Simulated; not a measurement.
# K4Ag2Tl2, a composed functional: a self-consistent calculation at fixed positions

Program: an electronic-structure code (development build), plane waves with its own PAW datasets. The cell is a known structure type with other elements put in, then strained and with its atoms displaced. It was generated, and needn't be a real material.

## Input

Lengths are in Å, energies in eV and positions fractional. Keys for the starting density, mixing and convergence are left out.

```yaml
crystal:
  lattice:
    - [5.257265, 4.212438, 0.043759]
    - [5.266233, -4.223783, -0.043357]
    - [-0.000242, -0.066217, -6.329095]
  atoms:
    - { symbol: K, position: [0.63845, 0.031496, 0.754994] }
    - { symbol: K, position: [0.271669, 0.067638, 0.270076] }
    - { symbol: K, position: [0.96275, 0.704353, 0.190412] }
    - { symbol: K, position: [0.985663, 0.370268, 0.752096] }
    - { symbol: Ag, position: [0.508224, 0.456264, 0.983481] }
    - { symbol: Ag, position: [0.50771, 0.492258, 0.493324] }
    - { symbol: Tl, position: [0.263729, 0.722311, 0.728797] }
    - { symbol: Tl, position: [0.765267, 0.242007, 0.219841] }
kpoints:
  mp_grid: { grid: [2, 2, 2], shift: [0, 0, 0] }
magnetization:
  spin_polarized: false
scf:
  occupations: { method: fermi_dirac }
hamiltonian:
  pseudopotentials: { kind: paw }
  xc: { preset: r2scan0, exx: 0.125 }
basis:
  ecutwfc: 500
```

## Result

The hybrid ran on the mesh above. Its free energy and density were then corrected to a 3×3×3 mesh, by adding the change that an r2SCAN run showed between the two meshes.

- Free energy: -44290.5201 eV per cell, -5536.3150 eV per atom (its zero depends on the PAW datasets)
- Valence electrons: 100
- k-points at the start of the run: 8
- Spin: not polarised

Electrons near each atom are the smooth valence density's integral over a sphere (radii in Å: K 1.40, Ag 1.40, Tl 1.40). The spheres may overlap, only waves up to 11 Å⁻¹ are summed, and the values aren't ionic charges.

| Atom | Electrons |
|---|---|
| K 1 | 7.84 |
| K 2 | 7.83 |
| K 3 | 7.83 |
| K 4 | 7.85 |
| Ag 5 | 18.19 |
| Ag 6 | 18.13 |
| Tl 7 | 11.41 |
| Tl 8 | 11.45 |

Long-wave Fourier components of the smooth valence density, as its integral over the cell times exp(-iG·r), in electrons:

| h k l | d, Å | Re | Im |
|---|---|---|---|
| 0 1 0 | 6.588 | -28.4 | -8.66 |
| 1 0 0 | 6.575 | -25.5 | 2.47 |
| 0 0 1 | 6.328 | 2.69 | 1.74 |
| 1 1 0 | 5.262 | 38.5 | 4.88 |
| 0 1 1 | 4.601 | -9.65 | -9.44 |
| 1 0 -1 | 4.597 | -5.49 | 10.2 |
| 0 1 -1 | 4.527 | 8.85 | 1.30 |
| 1 0 1 | 4.523 | 11.0 | -0.81 |
| 1 -1 0 | 4.217 | 3.45 | -6.94 |
| 1 1 -1 | 4.046 | 1.51 | 5.60 |
| 1 1 1 | 4.046 | -3.11 | 6.19 |
| 1 -1 -1 | 3.544 | 16.8 | 4.77 |
| 1 -1 1 | 3.476 | -20.0 | -13.5 |
| 0 2 0 | 3.294 | 13.9 | 1.34 |

This state isn't known to be the ground state.
